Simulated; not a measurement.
# S8Tb4K2Cu2, PBE: a self-consistent calculation at fixed positions

Program: an electronic-structure code (development build), plane waves with its own PAW datasets. The cell matches entry 1533262 of the Crystallography Open Database, at 1.030 times its volume per atom.

## Input

Lengths are in Å, energies in eV and positions fractional. Keys for the starting density, mixing and convergence are left out.

```yaml
crystal:
  lattice:
    - [4.007349, 0.0, 0.0]
    - [2.003675, -6.778883, 0.0]
    - [0.0, 0.0, -13.846508]
  atoms:
    - { symbol: S, position: [0.43253, 0.13494, 0.75] }
    - { symbol: S, position: [0.56747, 0.86506, 0.25] }
    - { symbol: Tb, position: [0.36587, 0.26826, 0.93709] }
    - { symbol: Tb, position: [0.63413, 0.73174, 0.43709] }
    - { symbol: Tb, position: [0.63413, 0.73174, 0.06291] }
    - { symbol: Tb, position: [0.36587, 0.26826, 0.56291] }
    - { symbol: K, position: [0.1095, 0.781, 0.75] }
    - { symbol: K, position: [0.8905, 0.219, 0.25] }
    - { symbol: Cu, position: [0.83765, 0.3247, 0.75] }
    - { symbol: Cu, position: [0.16235, 0.6753, 0.25] }
    - { symbol: S, position: [0.26412, 0.47176, 0.38886] }
    - { symbol: S, position: [0.73588, 0.52824, 0.88886] }
    - { symbol: S, position: [0.73588, 0.52824, 0.61114] }
    - { symbol: S, position: [0.26412, 0.47176, 0.11114] }
    - { symbol: S, position: [0.0, 0.0, 0.0] }
    - { symbol: S, position: [0.0, 0.0, 0.5] }
kpoints:
  mp_grid: { grid: [5, 3, 2], shift: [0.0, 0.5, 0.5] }
magnetization:
  spin_polarized: false
scf:
  occupations: { method: fermi_dirac }
  lower_state_search: "off"
hamiltonian:
  pseudopotentials: { kind: paw }
  xc: pbe
basis:
  ecutwfc: 420
```

## Result

- Free energy: -63322.4470 eV per cell, -3957.6529 eV per atom (its zero depends on the PAW datasets)
- Energy extrapolated to zero smearing: -63320.8190 eV per cell
- Valence electrons: 180
- k-points at the start of the run: 8
- Spin: not polarised

Electrons near each atom are the smooth valence density's integral over a sphere (radii in Å: S 1.32, Tb 1.40, K 1.40, Cu 1.40). The spheres may overlap, only waves up to 11 Å⁻¹ are summed, and the values aren't ionic charges.

| Atom | Electrons |
|---|---|
| S 1 | 5.40 |
| S 2 | 5.40 |
| Tb 3 | 16.82 |
| Tb 4 | 16.82 |
| Tb 5 | 16.82 |
| Tb 6 | 16.82 |
| K 7 | 7.85 |
| K 8 | 7.85 |
| Cu 9 | 18.60 |
| Cu 10 | 18.60 |
| S 11 | 5.40 |
| S 12 | 5.40 |
| S 13 | 5.40 |
| S 14 | 5.40 |
| S 15 | 5.32 |
| S 16 | 5.32 |

Long-wave Fourier components of the smooth valence density, as its integral over the cell times exp(-iG·r), in electrons:

| h k l | d, Å | Re | Im |
|---|---|---|---|
| 0 0 2 | 6.923 | -0.27 | 0.00 |
| 0 1 0 | 6.779 | -24.0 | 0.00 |
| 0 1 1 | 6.088 | 46.9 | 0.00 |
| 0 1 -1 | 6.088 | -46.9 | 0.00 |
| 0 1 2 | 4.844 | 7.72 | 0.00 |
| 0 1 -2 | 4.844 | 7.72 | 0.00 |
| 1 0 0 | 3.843 | -10.7 | 0.00 |
| 1 1 0 | 3.843 | -10.7 | 0.00 |
| 0 1 3 | 3.815 | 25.7 | 0.00 |
| 0 1 -3 | 3.815 | -25.7 | 0.00 |
| 1 0 1 | 3.703 | -10.2 | 0.00 |
| 1 0 -1 | 3.703 | 10.2 | 0.00 |
| 1 1 1 | 3.703 | 10.2 | 0.00 |
| 1 1 -1 | 3.703 | -10.2 | 0.00 |

This state isn't known to be the ground state.
